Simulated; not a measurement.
# Ca2Na2C3Sb9, r2SCAN: a self-consistent calculation at fixed positions

Program: an electronic-structure code (development build), plane waves with its own PAW datasets. The cell is a known structure type with other elements put in, at an estimated volume. It was generated, and needn't be a real material.

## Input

Lengths are in Å, energies in eV and positions fractional. Keys for the starting density, mixing and convergence are left out.

```yaml
crystal:
  lattice:
    - [-6.287196, 0.0, 0.0]
    - [0.0, -7.010345, 4.516818]
    - [0.0, 7.010345, 4.516818]
  atoms:
    - { symbol: Ca, position: [0.5, 0.7795, 0.2125] }
    - { symbol: Ca, position: [0.5, 0.2125, 0.7795] }
    - { symbol: Na, position: [0.0, 0.9263, 0.9263] }
    - { symbol: Na, position: [0.5, 0.6122, 0.6122] }
    - { symbol: C, position: [0.0, 0.8736, 0.4658] }
    - { symbol: C, position: [0.0, 0.4658, 0.8736] }
    - { symbol: Sb, position: [0.0, 0.8757, 0.2727] }
    - { symbol: Sb, position: [0.0, 0.2727, 0.8757] }
    - { symbol: Sb, position: [0.7739, 0.8696, 0.5608] }
    - { symbol: Sb, position: [0.2261, 0.5608, 0.8696] }
    - { symbol: Sb, position: [0.2261, 0.8696, 0.5608] }
    - { symbol: Sb, position: [0.7739, 0.5608, 0.8696] }
    - { symbol: C, position: [0.5, 0.2253, 0.2253] }
    - { symbol: Sb, position: [0.5, 0.0415, 0.0415] }
    - { symbol: Sb, position: [0.5, 0.2098, 0.4124] }
    - { symbol: Sb, position: [0.5, 0.4124, 0.2098] }
kpoints:
  mp_grid: { grid: [3, 3, 3], shift: [0.0, 0.5, 0.5] }
magnetization:
  spin_polarized: false
scf:
  occupations: { method: fermi_dirac }
  lower_state_search: "off"
hamiltonian:
  pseudopotentials: { kind: paw }
  xc: r2scan
basis:
  ecutwfc: 500
```

## Result

- Free energy: -65827.1830 eV per cell, -4114.1989 eV per atom (its zero depends on the PAW datasets)
- Energy extrapolated to zero smearing: -65827.0834 eV per cell
- Valence electrons: 185
- k-points at the start of the run: 8
- Spin: not polarised

Electrons near each atom are the smooth valence density's integral over a sphere (radii in Å: Ca 1.40, Na 1.40, C 1.06, Sb 1.40). The spheres may overlap, only waves up to 11 Å⁻¹ are summed, and the values aren't ionic charges.

| Atom | Electrons |
|---|---|
| Ca 1 | 8.55 |
| Ca 2 | 8.55 |
| Na 3 | 8.30 |
| Na 4 | 8.42 |
| C 5 | 5.66 |
| C 6 | 5.66 |
| Sb 7 | 14.01 |
| Sb 8 | 14.01 |
| Sb 9 | 14.02 |
| Sb 10 | 14.02 |
| Sb 11 | 14.02 |
| Sb 12 | 14.02 |
| C 13 | 5.63 |
| Sb 14 | 14.00 |
| Sb 15 | 14.00 |
| Sb 16 | 14.00 |

Long-wave Fourier components of the smooth valence density, as its integral over the cell times exp(-iG·r), in electrons:

| h k l | d, Å | Re | Im |
|---|---|---|---|
| 0 0 1 | 7.594 | 10.4 | 9.87 |
| 0 1 0 | 7.594 | 10.4 | 9.87 |
| 0 1 -1 | 7.010 | -21.1 | 0.00 |
| 1 0 0 | 6.287 | -18.6 | 0.00 |
| 1 0 1 | 4.843 | 9.75 | 24.6 |
| 1 0 -1 | 4.843 | 9.75 | -24.6 |
| 1 1 0 | 4.843 | 9.75 | 24.6 |
| 1 -1 0 | 4.843 | 9.75 | -24.6 |
| 1 1 -1 | 4.681 | -34.9 | 0.00 |
| 1 -1 1 | 4.681 | -34.9 | 0.00 |
| 0 1 1 | 4.517 | -20.7 | -34.9 |
| 0 1 -2 | 4.151 | 1.94 | 29.1 |
| 0 2 -1 | 4.151 | 1.94 | -29.1 |
| 0 0 2 | 3.797 | 1.80 | 20.2 |

This state isn't known to be the ground state.
